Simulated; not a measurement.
# La2Fe2As2O2, PBEsol: a self-consistent calculation at fixed positions

Program: an electronic-structure code (development build), plane waves with its own PAW datasets. The cell is strained, with displaced atoms. It was generated, and needn't be a real material.

## Input

Lengths are in Å, energies in eV and positions fractional. Keys for the starting density, mixing and convergence are left out.

```yaml
crystal:
  lattice:
    - [3.912419, -0.074751, 0.017481]
    - [-0.074751, 4.069652, -0.069353]
    - [0.037864, -0.150226, 8.720729]
  atoms:
    - { symbol: La, position: [0.288719, 0.224398, 0.15063] }
    - { symbol: La, position: [0.817598, 0.736626, 0.844874] }
    - { symbol: Fe, position: [0.752126, 0.246692, 0.500439], spin: 4, spin_axis: [0.44937, -0.02386, 0.89303] }
    - { symbol: Fe, position: [0.216076, 0.714832, 0.491655], spin: 4, spin_axis: [0.44488, 0.00689, -0.89557] }
    - { symbol: As, position: [0.246348, 0.282203, 0.647024] }
    - { symbol: As, position: [0.762074, 0.730985, 0.357165] }
    - { symbol: O, position: [0.802585, 0.264269, 0.003193] }
    - { symbol: O, position: [0.243144, 0.784012, 0.000617] }
kpoints:
  mp_grid: { grid: [5, 5, 2], shift: [0.5, 0.5, 0.0] }
magnetization:
  noncollinear: true
  spin_orbit: false
scf:
  occupations: { method: fermi_dirac }
hamiltonian:
  pseudopotentials: { kind: paw }
  xc: pbesol
basis:
  ecutwfc: 420
```

## Result

- Free energy: -31976.5761 eV per cell, -3997.0720 eV per atom (its zero depends on the PAW datasets)
- Energy extrapolated to zero smearing: -31976.5063 eV per cell
- Valence electrons: 96
- k-points at the start of the run: 26
- Spin: spinor wavefunctions
- Total spin moment of the cell: about (0.0, 0.0, 0.0) μB

Electrons near each atom are the smooth valence density's integral over a sphere (radii in Å: La 1.40, Fe 1.40, As 1.40, O 0.95). The spheres may overlap, only waves up to 11 Å⁻¹ are summed, and the values aren't ionic charges. The spin moments are the program's own, under a smooth weight round each atom that overlaps its neighbours', so an atom can show some of a neighbour's spin and they needn't add up to the total.

| Atom | Electrons | Spin moment (x, y, z), μB |
|---|---|---|
| La 1 | 8.35 | 0.00, 0.00, 0.00 |
| La 2 | 8.33 | 0.00, 0.00, 0.00 |
| Fe 3 | 15.95 | 0.01, -0.02, 1.22 |
| Fe 4 | 16.08 | -0.01, 0.02, -1.25 |
| As 5 | 14.44 | 0.00, 0.00, 0.00 |
| As 6 | 14.54 | 0.00, 0.00, -0.02 |
| O 7 | 5.67 | 0.00, 0.00, -0.01 |
| O 8 | 5.72 | 0.00, 0.00, 0.00 |

Long-wave Fourier components of the smooth valence density, as its integral over the cell times exp(-iG·r), in electrons:

| h k l | d, Å | Re | Im |
|---|---|---|---|
| 0 0 1 | 8.717 | -25.3 | -0.52 |
| 0 0 2 | 4.358 | 27.1 | 1.10 |
| 0 1 0 | 4.066 | -5.36 | -0.23 |
| 1 0 0 | 3.910 | 7.02 | -0.35 |
| 0 1 -1 | 3.734 | -3.73 | 1.50 |
| 0 1 1 | 3.638 | 15.0 | -1.89 |
| 1 0 1 | 3.578 | 7.72 | 1.15 |
| 1 0 -1 | 3.557 | -10.1 | -3.26 |
| 0 1 -2 | 3.025 | 27.4 | 0.24 |
| 0 1 2 | 2.924 | -28.4 | -0.52 |
| 1 0 2 | 2.922 | -20.9 | 3.55 |
| 0 0 3 | 2.906 | -2.66 | -3.02 |
| 1 0 -2 | 2.899 | 28.0 | -2.54 |
| 1 -1 0 | 2.872 | -5.00 | -2.63 |

This state isn't known to be the ground state.
